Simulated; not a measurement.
# TiCs2Cl6, r2SCAN: a self-consistent calculation at fixed positions

Program: an electronic-structure code (development build), plane waves with its own PAW datasets. The cell is a slab in vacuum. It was generated, and needn't be a real material.

## Input

Lengths are in Å, energies in eV and positions fractional. Keys for the starting density, mixing and convergence are left out.

```yaml
crystal:
  lattice:
    - [7.349714, 0.0, 0.0]
    - [3.704436, -6.151801, 0.0]
    - [0.0, 0.0, 13.376728]
  atoms:
    - { symbol: Ti, position: [0.813558, 0.833707, 0.223801] }
    - { symbol: Cs, position: [0.171824, 0.14087, 0.097426] }
    - { symbol: Cs, position: [0.509964, 0.501865, 0.323195] }
    - { symbol: Cl, position: [0.002199, 0.49896, 0.318924] }
    - { symbol: Cl, position: [0.533248, 0.975121, 0.321353] }
    - { symbol: Cl, position: [0.617404, 0.202372, 0.116562] }
    - { symbol: Cl, position: [0.168854, 0.661772, 0.122656] }
    - { symbol: Cl, position: [0.996629, 0.947818, 0.332295] }
    - { symbol: Cl, position: [0.672243, 0.70487, 0.118118] }
kpoints:
  mp_grid: { grid: [3, 3, 1], shift: [0.5, 0.0, 0.0] }
magnetization:
  spin_polarized: false
scf:
  occupations: { method: fermi_dirac }
  lower_state_search: "off"
hamiltonian:
  pseudopotentials: { kind: paw }
  xc: r2scan
basis:
  ecutwfc: 500
```

## Result

- Free energy: -20395.3761 eV per cell, -2266.1529 eV per atom (its zero depends on the PAW datasets)
- Energy extrapolated to zero smearing: -20395.3760 eV per cell
- Valence electrons: 72
- k-points at the start of the run: 5
- Spin: not polarised

Electrons near each atom are the smooth valence density's integral over a sphere (radii in Å: Ti 1.40, Cs 1.40, Cl 1.28). The spheres may overlap, only waves up to 11 Å⁻¹ are summed, and the values aren't ionic charges.

| Atom | Electrons |
|---|---|
| Ti 1 | 10.91 |
| Cs 2 | 6.68 |
| Cs 3 | 6.69 |
| Cl 4 | 6.21 |
| Cl 5 | 6.28 |
| Cl 6 | 6.18 |
| Cl 7 | 6.20 |
| Cl 8 | 6.23 |
| Cl 9 | 6.27 |

Long-wave Fourier components of the smooth valence density, as its integral over the cell times exp(-iG·r), in electrons:

| h k l | d, Å | Re | Im |
|---|---|---|---|
| 0 0 1 | 13.377 | 10.9 | -55.9 |
| 0 0 2 | 6.688 | -21.3 | -8.09 |
| 1 1 0 | 6.323 | -7.17 | 10.7 |
| 1 0 0 | 6.296 | 2.41 | 9.39 |
| 0 1 0 | 6.152 | 5.17 | 11.7 |
| 1 1 1 | 5.716 | 7.91 | 6.91 |
| 1 1 -1 | 5.716 | -13.1 | -6.17 |
| 1 0 1 | 5.697 | 9.47 | -3.15 |
| 1 0 -1 | 5.697 | -10.1 | 1.69 |
| 0 1 1 | 5.589 | 13.4 | -4.47 |
| 0 1 -1 | 5.589 | -9.66 | 3.72 |
| 1 1 2 | 4.595 | 7.32 | -5.92 |
| 1 1 -2 | 4.595 | 3.41 | -12.1 |
| 1 0 2 | 4.585 | -2.09 | -9.18 |

This state isn't known to be the ground state.
